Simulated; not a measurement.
# S2Cl2Nd2, a composed functional: a self-consistent calculation at fixed positions

Program: an electronic-structure code (development build), plane waves with its own PAW datasets. The cell is a known structure type with other elements put in, at an estimated volume. It was generated, and needn't be a real material.

## Input

Lengths are in Å, energies in eV and positions fractional. Keys for the starting density, mixing and convergence are left out.

```yaml
crystal:
  lattice:
    - [4.25697806, 0.0, 0.0]
    - [0.0, 4.25697806, 0.0]
    - [0.0, 0.0, 7.47427152]
  atoms:
    - { symbol: S, position: [0.25, 0.25, 0.6486] }
    - { symbol: S, position: [0.75, 0.75, 0.3514] }
    - { symbol: Cl, position: [0.75, 0.25, 0.0] }
    - { symbol: Cl, position: [0.25, 0.75, 0.0] }
    - { symbol: Nd, position: [0.25, 0.25, 0.23007] }
    - { symbol: Nd, position: [0.75, 0.75, 0.76993] }
kpoints:
  mp_grid: { grid: [3, 3, 1], shift: [0, 0, 0] }
magnetization:
  spin_polarized: false
scf:
  occupations: { method: fermi_dirac }
hamiltonian:
  pseudopotentials: { kind: paw }
  xc:
    exchange: pbe
    correlation: pbe
    exx: { coeff: 0.348, omega: 0.235 }
basis:
  ecutwfc: 420
```

## Result

The hybrid ran on the mesh above. Its free energy and density were then corrected to a 4×4×3 mesh, by adding the change that a PBE run showed between the two meshes.

- Free energy: -18640.5163 eV per cell, -3106.7527 eV per atom (its zero depends on the PAW datasets)
- Valence electrons: 54
- Spin: not polarised

Electrons near each atom are the smooth valence density's integral over a sphere (radii in Å: S 1.32, Cl 1.28, Nd 1.40). The spheres may overlap, only waves up to 11 Å⁻¹ are summed, and the values aren't ionic charges.

| Atom | Electrons |
|---|---|
| S 1 | 5.28 |
| S 2 | 5.28 |
| Cl 3 | 6.44 |
| Cl 4 | 6.44 |
| Nd 5 | 11.33 |
| Nd 6 | 11.33 |

Long-wave Fourier components of the smooth valence density, as its integral over the cell times exp(-iG·r), in electrons:

| h k l | d, Å | Re | Im |
|---|---|---|---|
| 0 0 1 | 7.474 | 9.05 | 0.00 |
| 0 0 2 | 3.737 | -8.86 | 0.00 |
| 0 1 1 | 3.699 | -10.1 | 0.00 |
| 0 1 -1 | 3.699 | 10.1 | 0.00 |
| 1 0 1 | 3.699 | -10.1 | 0.00 |
| 1 0 -1 | 3.699 | 10.1 | 0.00 |
| 1 1 0 | 3.010 | -11.2 | 0.00 |
| 1 -1 0 | 3.010 | 11.3 | 0.00 |
| 0 1 2 | 2.808 | -7.52 | 0.00 |
| 0 1 -2 | 2.808 | 7.52 | 0.00 |
| 1 0 2 | 2.808 | -7.52 | 0.00 |
| 1 0 -2 | 2.808 | 7.52 | 0.00 |
| 1 1 1 | 2.792 | 7.59 | 0.00 |
| 1 1 -1 | 2.792 | 7.59 | 0.00 |

A later search on this cell and these settings reached a lower state, so the state above isn't the ground state.
